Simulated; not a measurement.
# Cs2O4H6, a composed functional: a self-consistent calculation at fixed positions

Program: an electronic-structure code (development build), plane waves with its own PAW datasets. The cell is a slab in vacuum. It was generated, and needn't be a real material.

## Input

Lengths are in Å, energies in eV and positions fractional. Keys for the starting density, mixing and convergence are left out.

```yaml
crystal:
  lattice:
    - [4.403689, 0.0, 0.0]
    - [2.171626, 7.952001, 0.0]
    - [0.0, 0.0, 20.80319574]
  atoms:
    - { symbol: Cs, position: [0.114299, 0.781699, 0.44280192] }
    - { symbol: Cs, position: [0.854016, 0.321119, 0.49033778] }
    - { symbol: O, position: [0.473459, 0.087603, 0.40859107] }
    - { symbol: O, position: [0.657454, 0.706818, 0.55435171] }
    - { symbol: O, position: [0.507503, 0.013696, 0.52326442] }
    - { symbol: O, position: [0.246601, 0.534412, 0.57144626] }
    - { symbol: H, position: [0.328569, 0.402073, 0.59140893] }
    - { symbol: H, position: [0.607303, 0.835363, 0.54227441] }
    - { symbol: H, position: [0.47434, 0.117838, 0.56426821] }
    - { symbol: H, position: [0.962162, 0.621306, 0.56392581] }
    - { symbol: H, position: [0.474389, 0.050935, 0.45970237] }
    - { symbol: H, position: [0.44725, 0.614392, 0.5667256] }
kpoints:
  mp_grid: { grid: [4, 3, 1], shift: [0.5, 0.5, 0.0] }
magnetization:
  spin_polarized: false
scf:
  occupations: { method: fermi_dirac }
  lower_state_search: "off"
hamiltonian:
  pseudopotentials: { kind: paw }
  xc: { exchange: pbe, correlation: pbe }
efield:
  axis: 3
  dipole_correction: true
  amplitude: 0.156
basis:
  ecutwfc: 420
```

## Result

- Free energy: -13706.0193 eV per cell, -1142.1683 eV per atom (its zero depends on the PAW datasets)
- Energy extrapolated to zero smearing: -13705.9852 eV per cell
- Valence electrons: 48
- k-points at the start of the run: 6
- Spin: not polarised

Electrons near each atom are the smooth valence density's integral over a sphere (radii in Å: Cs 1.40, O 0.95, H 0.66). The spheres may overlap, only waves up to 11 Å⁻¹ are summed, and the values aren't ionic charges.

| Atom | Electrons |
|---|---|
| Cs 1 | 6.68 |
| Cs 2 | 6.69 |
| O 3 | 5.59 |
| O 4 | 5.79 |
| O 5 | 5.65 |
| O 6 | 5.77 |
| H 7 | 0.71 |
| H 8 | 0.89 |
| H 9 | 0.67 |
| H 10 | 0.64 |
| H 11 | 0.88 |
| H 12 | 0.66 |

Long-wave Fourier components of the smooth valence density, as its integral over the cell times exp(-iG·r), in electrons:

| h k l | d, Å | Re | Im |
|---|---|---|---|
| 0 0 1 | 20.803 | -44.3 | 0.23 |
| 0 0 2 | 10.402 | 34.2 | -1.11 |
| 0 1 0 | 7.952 | 2.23 | 4.34 |
| 0 1 1 | 7.428 | -4.40 | -10.0 |
| 0 1 -1 | 7.428 | 0.45 | 2.12 |
| 0 0 3 | 6.934 | -20.8 | 2.88 |
| 0 1 2 | 6.317 | 5.66 | 13.0 |
| 0 1 -2 | 6.317 | -2.88 | -7.31 |
| 0 1 3 | 5.226 | -6.04 | -12.0 |
| 0 1 -3 | 5.226 | 4.25 | 9.92 |
| 0 0 4 | 5.201 | 7.51 | -5.16 |
| 0 1 4 | 4.353 | 5.87 | 7.38 |
| 0 1 -4 | 4.353 | -4.08 | -9.70 |
| 1 0 0 | 4.248 | -8.94 | -1.23 |

This state isn't known to be the ground state.
